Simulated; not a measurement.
# Hg2Al2Ge2, a composed functional: a self-consistent calculation at fixed positions

Program: an electronic-structure code (development build), plane waves with its own PAW datasets. The cell is a known structure type with other elements put in, at an estimated volume. It was generated, and needn't be a real material.

## Input

Lengths are in Å, energies in eV and positions fractional. Keys for the starting density, mixing and convergence are left out.

```yaml
crystal:
  lattice:
    - [4.25808, 0.0, 0.0]
    - [0.0, 4.25808, 0.0]
    - [0.0, 0.0, 6.454571]
  atoms:
    - { symbol: Hg, position: [0.0, 0.0, 0.0] }
    - { symbol: Hg, position: [0.5, 0.5, 0.0] }
    - { symbol: Al, position: [0.5, 0.0, 0.727] }
    - { symbol: Al, position: [0.0, 0.5, 0.273] }
    - { symbol: Ge, position: [0.5, 0.0, 0.28] }
    - { symbol: Ge, position: [0.0, 0.5, 0.72] }
kpoints:
  mp_grid: { grid: [4, 4, 3], shift: [0.0, 0.0, 0.5] }
magnetization:
  spin_polarized: false
scf:
  occupations: { method: fermi_dirac }
  lower_state_search: "off"
hamiltonian:
  pseudopotentials: { kind: paw }
  xc:
    exchange: { pbe: { weight: 1.0, kappa: 1.063, mu: 0.2616 } }
    correlation: pbe
basis:
  ecutwfc: 420
```

## Result

- Free energy: -37505.1062 eV per cell, -6250.8510 eV per atom (its zero depends on the PAW datasets)
- Energy extrapolated to zero smearing: -37505.0669 eV per cell
- Valence electrons: 74
- k-points at the start of the run: 12
- Spin: not polarised

Electrons near each atom are the smooth valence density's integral over a sphere (radii in Å: Hg 1.40, Al 1.40, Ge 1.40). The spheres may overlap, only waves up to 11 Å⁻¹ are summed, and the values aren't ionic charges.

| Atom | Electrons |
|---|---|
| Hg 1 | 18.84 |
| Hg 2 | 18.84 |
| Al 3 | 2.00 |
| Al 4 | 2.00 |
| Ge 5 | 12.84 |
| Ge 6 | 12.84 |

Long-wave Fourier components of the smooth valence density, as its integral over the cell times exp(-iG·r), in electrons:

| h k l | d, Å | Re | Im |
|---|---|---|---|
| 0 0 1 | 6.455 | 30.3 | 0.00 |
| 0 1 1 | 3.554 | 0.00 | -19.0 |
| 0 1 -1 | 3.554 | 0.00 | 19.0 |
| 1 0 1 | 3.554 | 0.00 | 19.0 |
| 1 0 -1 | 3.554 | 0.00 | -19.0 |
| 0 0 2 | 3.227 | 6.51 | 0.00 |
| 1 1 0 | 3.011 | 4.80 | 0.00 |
| 1 -1 0 | 3.011 | 4.80 | 0.00 |
| 1 1 1 | 2.729 | 26.4 | 0.00 |
| 1 1 -1 | 2.729 | 26.4 | 0.00 |
| 1 -1 1 | 2.729 | 26.4 | 0.00 |
| 1 -1 -1 | 2.729 | 26.4 | 0.00 |
| 0 1 2 | 2.572 | 0.00 | 6.40 |
| 0 1 -2 | 2.572 | 0.00 | -6.40 |

This state isn't known to be the ground state.
